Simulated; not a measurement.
# Au6In6AsTe, a composed functional: a self-consistent calculation at fixed positions

Program: an electronic-structure code (development build), plane waves with its own PAW datasets. The cell is a crystal's, with a point defect. It was generated, and needn't be a real material.

## Input

Lengths are in Å, energies in eV and positions fractional. Keys for the starting density, mixing and convergence are left out.

```yaml
crystal:
  lattice:
    - [4.325807, -0.000448, -0.008469]
    - [-0.000737, 7.528805, 0.20305]
    - [-0.016843, 0.245782, 8.857666]
  atoms:
    - { symbol: Au, position: [0.253555, 0.230648, 0.094757] }
    - { symbol: Au, position: [0.728601, 0.705777, 0.923493] }
    - { symbol: Au, position: [0.204909, 0.50188, 0.620092] }
    - { symbol: Au, position: [0.21005, 0.939753, 0.591927] }
    - { symbol: Au, position: [0.807563, 0.396334, 0.454337] }
    - { symbol: Au, position: [0.777337, 0.048025, 0.398655] }
    - { symbol: In, position: [0.228926, 0.259171, 0.364552] }
    - { symbol: In, position: [0.726139, 0.741924, 0.59987] }
    - { symbol: In, position: [0.35354, 0.529621, 0.905742] }
    - { symbol: In, position: [0.301875, 0.901617, 0.861634] }
    - { symbol: In, position: [0.797973, 0.43206, 0.143255] }
    - { symbol: In, position: [0.701697, 0.057727, 0.100252] }
    - { symbol: As, position: [0.341404, 0.786429, 0.242996] }
    - { symbol: Te, position: [0.683906, 0.298542, 0.739596] }
kpoints:
  mp_grid: { grid: [4, 3, 2], shift: [0.0, 0.5, 0.0] }
magnetization:
  spin_polarized: false
scf:
  occupations: { method: fermi_dirac }
  lower_state_search: "off"
hamiltonian:
  pseudopotentials: { kind: paw }
  xc: { exchange: { rpbe: 0.42, pbe: 0.58 }, correlation: pbesol }
basis:
  ecutwfc: 420
```

## Result

- Free energy: -124537.8438 eV per cell, -8895.5603 eV per atom (its zero depends on the PAW datasets)
- Energy extrapolated to zero smearing: -124537.7384 eV per cell
- Valence electrons: 223
- k-points at the start of the run: 14
- Spin: not polarised

Electrons near each atom are the smooth valence density's integral over a sphere (radii in Å: Au 1.40, In 1.40, As 1.40, Te 1.40). The spheres may overlap, only waves up to 11 Å⁻¹ are summed, and the values aren't ionic charges.

| Atom | Electrons |
|---|---|
| Au 1 | 18.35 |
| Au 2 | 18.48 |
| Au 3 | 18.15 |
| Au 4 | 18.10 |
| Au 5 | 18.39 |
| Au 6 | 18.07 |
| In 7 | 12.11 |
| In 8 | 11.63 |
| In 9 | 12.30 |
| In 10 | 11.81 |
| In 11 | 11.68 |
| In 12 | 11.82 |
| As 13 | 13.67 |
| Te 14 | 14.20 |

Long-wave Fourier components of the smooth valence density, as its integral over the cell times exp(-iG·r), in electrons:

| h k l | d, Å | Re | Im |
|---|---|---|---|
| 0 0 1 | 8.848 | -11.9 | 2.61 |
| 0 1 0 | 7.520 | -5.20 | -9.91 |
| 0 1 1 | 5.891 | -29.6 | -7.76 |
| 0 1 -1 | 5.582 | 22.9 | 24.2 |
| 0 0 2 | 4.424 | 18.4 | -10.2 |
| 1 0 0 | 4.326 | -7.23 | 2.17 |
| 0 1 2 | 3.908 | -8.94 | 2.53 |
| 1 0 -1 | 3.892 | -26.0 | 1.46 |
| 1 0 1 | 3.880 | -16.3 | -8.09 |
| 0 2 0 | 3.760 | 0.44 | 21.5 |
| 1 -1 0 | 3.750 | -8.08 | 4.17 |
| 1 1 0 | 3.750 | 0.47 | -17.6 |
| 0 1 -2 | 3.725 | 4.54 | -3.64 |
| 0 2 1 | 3.531 | -27.6 | -10.6 |

This state isn't known to be the ground state.
